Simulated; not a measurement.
# Au4Si4Ce2, PBE: a self-consistent calculation at fixed positions

Program: an electronic-structure code (development build), plane waves with its own PAW datasets. The cell matches entry 1510380 of the Crystallography Open Database, at 0.992 times its volume per atom.

## Input

Lengths are in Å, energies in eV and positions fractional. Keys for the starting density, mixing and convergence are left out.

```yaml
crystal:
  lattice:
    - [-4.28901974, 4.28901974, 10.18433996]
    - [2.14450987, -2.14450987, 5.09216998]
    - [2.14450987, 2.14450987, -5.09216998]
  atoms:
    - { symbol: Au, position: [0.375, 0.25, 0.5], spin: 0.0 }
    - { symbol: Au, position: [0.875, 0.25, 0.5], spin: 0.0 }
    - { symbol: Au, position: [0.125, 0.75, 0.5], spin: 0.0 }
    - { symbol: Au, position: [0.625, 0.75, 0.5], spin: 0.0 }
    - { symbol: Si, position: [0.19385, 0.3877, 0.0], spin: 0.0 }
    - { symbol: Si, position: [0.69385, 0.3877, 0.0], spin: 0.0 }
    - { symbol: Si, position: [0.30615, 0.6123, 0.0], spin: 0.0 }
    - { symbol: Si, position: [0.80615, 0.6123, 0.0], spin: 0.0 }
    - { symbol: Ce, position: [0.0, 0.0, 0.0], spin: 1.0 }
    - { symbol: Ce, position: [0.5, 0.0, 0.0], spin: 1.0 }
kpoints:
  mp_grid: { grid: [3, 5, 6], shift: [0.5, 0.5, 0.0] }
magnetization:
  spin_polarized: true
scf:
  occupations: { method: gaussian, width: 0.0947 }
hamiltonian:
  pseudopotentials: { kind: paw }
  xc: pbe
basis:
  ecutwfc: 420
```

## Result

- Free energy: -68297.6215 eV per cell, -6829.7622 eV per atom (its zero depends on the PAW datasets)
- Energy extrapolated to zero smearing: -68297.5902 eV per cell
- Valence electrons: 116
- k-points at the start of the run: 46
- Spin: collinear
- Total spin moment of the cell: about 1.5 μB

Electrons near each atom are the smooth valence density's integral over a sphere (radii in Å: Au 1.40, Si 1.40, Ce 1.40). The spheres may overlap, only waves up to 11 Å⁻¹ are summed, and the values aren't ionic charges. The spin moments are the program's own, from other spheres that don't overlap.

| Atom | Electrons | Spin moment, μB |
|---|---|---|
| Au 1 | 18.04 | 0.00 |
| Au 2 | 18.04 | 0.00 |
| Au 3 | 18.04 | 0.00 |
| Au 4 | 18.04 | 0.00 |
| Si 5 | 3.63 | 0.00 |
| Si 6 | 3.63 | 0.00 |
| Si 7 | 3.63 | 0.00 |
| Si 8 | 3.63 | 0.00 |
| Ce 9 | 9.31 | 0.70 |
| Ce 10 | 9.31 | 0.70 |

Long-wave Fourier components of the smooth valence density, as its integral over the cell times exp(-iG·r), in electrons:

| h k l | d, Å | Re | Im |
|---|---|---|---|
| 2 1 -1 | 5.092 | -45.1 | 0.00 |
| 0 1 0 | 3.953 | 7.39 | 0.00 |
| 0 1 -1 | 3.953 | 7.39 | 0.00 |
| 2 0 0 | 3.953 | 7.39 | 0.00 |
| 2 0 -1 | 3.953 | 7.40 | 0.00 |
| 0 0 1 | 3.033 | -33.7 | 0.00 |
| 2 -1 0 | 3.033 | -33.7 | 0.00 |
| 4 1 -2 | 2.662 | 8.57 | 0.00 |
| 2 2 -2 | 2.662 | 8.56 | 0.00 |
| 2 2 -1 | 2.662 | 8.56 | 0.00 |
| 4 1 -1 | 2.662 | 8.57 | 0.00 |
| 0 2 -1 | 2.606 | 48.0 | 0.00 |
| 2 1 0 | 2.606 | 48.0 | 0.00 |
| 2 1 -2 | 2.606 | 48.0 | 0.00 |

This state isn't known to be the ground state. An open f shell has many self-consistent states, and a run often ends in a higher one.
